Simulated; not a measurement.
# Cl2B2N2H11, r2SCAN: a self-consistent calculation at fixed positions

Program: an electronic-structure code (development build), plane waves with its own PAW datasets. The cell is a crystal's, with a point defect. It was generated, and needn't be a real material.

## Input

Lengths are in Å, energies in eV and positions fractional. Keys for the starting density, mixing and convergence are left out.

```yaml
crystal:
  lattice:
    - [3.209949, 2.795946, 0.196683]
    - [3.450969, -3.068699, -0.025197]
    - [-0.212125, -0.310598, -8.29216]
  atoms:
    - { symbol: Cl, position: [0.642892, 0.350181, 0.152743] }
    - { symbol: Cl, position: [0.353954, 0.648313, 0.65387] }
    - { symbol: B, position: [0.865654, 0.141558, 0.971596] }
    - { symbol: B, position: [0.140938, 0.841007, 0.477614] }
    - { symbol: "N", position: [0.110787, 0.879099, 0.050065] }
    - { symbol: "N", position: [0.886465, 0.090284, 0.54357] }
    - { symbol: H, position: [0.966302, 0.313689, 0.905774] }
    - { symbol: H, position: [0.022339, 0.685196, 0.406244] }
    - { symbol: H, position: [0.682835, 0.020919, 0.917786] }
    - { symbol: H, position: [0.306162, 0.997841, 0.403941] }
    - { symbol: H, position: [0.205002, 0.783602, 0.961232] }
    - { symbol: H, position: [0.796372, 0.213203, 0.444039] }
    - { symbol: H, position: [0.011299, 0.737374, 0.111525] }
    - { symbol: H, position: [0.999538, 0.248171, 0.616819] }
    - { symbol: H, position: [0.256574, 0.993627, 0.124467] }
    - { symbol: H, position: [0.734441, 0.004757, 0.615055] }
    - { symbol: H, position: [0.368306, 0.35015, 0.41091] }
kpoints:
  mp_grid: { grid: [4, 4, 2], shift: [0.0, 0.0, 0.5] }
magnetization:
  spin_polarized: false
scf:
  occupations: { method: fermi_dirac }
  lower_state_search: "off"
hamiltonian:
  pseudopotentials: { kind: paw }
  xc: r2scan
basis:
  ecutwfc: 500
```

## Result

- Free energy: -3428.9262 eV per cell, -201.7015 eV per atom (its zero depends on the PAW datasets)
- Energy extrapolated to zero smearing: -3428.8593 eV per cell
- Valence electrons: 41
- k-points at the start of the run: 16
- Spin: not polarised

Electrons near each atom are the smooth valence density's integral over a sphere (radii in Å: Cl 1.28, B 1.15, N 1.02, H 0.66). The spheres may overlap, only waves up to 11 Å⁻¹ are summed, and the values aren't ionic charges.

| Atom | Electrons |
|---|---|
| Cl 1 | 6.25 |
| Cl 2 | 6.36 |
| B 3 | 3.72 |
| B 4 | 3.75 |
| N 5 | 5.70 |
| N 6 | 5.54 |
| H 7 | 0.88 |
| H 8 | 0.90 |
| H 9 | 0.92 |
| H 10 | 0.75 |
| H 11 | 1.07 |
| H 12 | 0.95 |
| H 13 | 1.01 |
| H 14 | 0.83 |
| H 15 | 0.91 |
| H 16 | 0.93 |
| H 17 | 0.50 |

Long-wave Fourier components of the smooth valence density, as its integral over the cell times exp(-iG·r), in electrons:

| h k l | d, Å | Re | Im |
|---|---|---|---|
| 0 0 1 | 8.265 | -0.80 | -0.79 |
| 0 1 0 | 4.580 | 5.18 | -0.07 |
| 1 0 0 | 4.209 | 4.84 | -0.61 |
| 0 0 2 | 4.133 | 10.2 | -10.5 |
| 0 1 1 | 4.045 | -3.19 | -0.99 |
| 0 1 -1 | 3.967 | 3.18 | -1.46 |
| 1 0 -1 | 3.899 | -1.81 | 1.63 |
| 1 0 1 | 3.618 | 2.30 | 1.76 |
| 1 1 0 | 3.318 | 18.5 | 1.74 |
| 1 1 -1 | 3.141 | -0.28 | -0.81 |
| 0 1 2 | 3.104 | 9.33 | 1.40 |
| 1 0 -2 | 3.095 | 8.17 | -1.47 |
| 0 1 -2 | 3.034 | 6.89 | -0.85 |
| 1 1 1 | 3.021 | 0.71 | -0.83 |

This state isn't known to be the ground state.
